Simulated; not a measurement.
# Sr2F12Pb2, PBE: a self-consistent calculation at fixed positions

Program: an electronic-structure code (development build), plane waves with its own PAW datasets. The cell is strained, with displaced atoms. It was generated, and needn't be a real material.

## Input

Lengths are in Å, energies in eV and positions fractional. Keys for the starting density, mixing and convergence are left out.

```yaml
crystal:
  lattice:
    - [5.220878, 0.090541, -0.015208]
    - [0.090541, 5.331776, -0.03841]
    - [-0.026154, -0.066056, 9.116722]
  atoms:
    - { symbol: Sr, position: [0.984887, 0.015005, 0.011043] }
    - { symbol: Sr, position: [0.010397, 0.982165, 0.507374] }
    - { symbol: F, position: [0.197307, 0.216903, 0.256143] }
    - { symbol: F, position: [0.801668, 0.198936, 0.743383] }
    - { symbol: F, position: [0.797423, 0.777272, 0.243044] }
    - { symbol: F, position: [0.192693, 0.796003, 0.745116] }
    - { symbol: F, position: [0.78309, 0.792494, 0.765849] }
    - { symbol: F, position: [0.198499, 0.793821, 0.254005] }
    - { symbol: F, position: [0.178174, 0.178088, 0.741962] }
    - { symbol: F, position: [0.779228, 0.19284, 0.246702] }
    - { symbol: F, position: [0.022375, 0.496667, 0.501117] }
    - { symbol: F, position: [0.479234, 0.993699, 0.000103] }
    - { symbol: F, position: [0.522782, 0.483627, 0.991363] }
    - { symbol: F, position: [0.498373, 0.520216, 0.492576] }
    - { symbol: Pb, position: [0.493411, 0.466227, 0.242944] }
    - { symbol: Pb, position: [0.490437, 0.469053, 0.746891] }
kpoints:
  mp_grid: { grid: [4, 4, 2], shift: [0.0, 0.5, 0.0] }
magnetization:
  spin_polarized: false
scf:
  occupations: { method: methfessel_paxton, width: 0.2011 }
  lower_state_search: "off"
hamiltonian:
  pseudopotentials: { kind: paw }
  xc: pbe
basis:
  ecutwfc: 420
```

## Result

- Free energy: -40604.0786 eV per cell, -2537.7549 eV per atom (its zero depends on the PAW datasets)
- Energy extrapolated to zero smearing: -40604.0851 eV per cell
- Valence electrons: 132
- k-points at the start of the run: 16
- Spin: not polarised

Electrons near each atom are the smooth valence density's integral over a sphere (radii in Å: Sr 1.40, F 0.96, Pb 1.40). The spheres may overlap, only waves up to 11 Å⁻¹ are summed, and the values aren't ionic charges.

| Atom | Electrons |
|---|---|
| Sr 1 | 7.92 |
| Sr 2 | 7.92 |
| F 3 | 6.67 |
| F 4 | 6.66 |
| F 5 | 6.61 |
| F 6 | 6.62 |
| F 7 | 6.61 |
| F 8 | 6.62 |
| F 9 | 6.63 |
| F 10 | 6.69 |
| F 11 | 6.62 |
| F 12 | 6.63 |
| F 13 | 6.66 |
| F 14 | 6.64 |
| Pb 15 | 11.88 |
| Pb 16 | 11.77 |

Long-wave Fourier components of the smooth valence density, as its integral over the cell times exp(-iG·r), in electrons:

| h k l | d, Å | Re | Im |
|---|---|---|---|
| 0 0 1 | 9.116 | 0.15 | -0.11 |
| 0 1 0 | 5.329 | -4.66 | -3.06 |
| 1 0 0 | 5.218 | -4.22 | -0.90 |
| 0 1 -1 | 4.630 | 13.3 | -2.87 |
| 0 1 1 | 4.572 | 12.4 | 0.29 |
| 0 0 2 | 4.558 | -32.0 | -1.94 |
| 1 0 -1 | 4.540 | -13.4 | 2.69 |
| 1 0 1 | 4.518 | -13.5 | 4.78 |
| 1 1 0 | 3.794 | 33.0 | 2.86 |
| 1 -1 0 | 3.666 | 32.2 | -2.79 |
| 1 1 -1 | 3.520 | -2.98 | -2.13 |
| 0 1 -2 | 3.489 | 3.78 | 4.64 |
| 1 1 1 | 3.485 | 1.82 | 0.65 |
| 1 0 -2 | 3.442 | 1.79 | 1.15 |

This state isn't known to be the ground state.
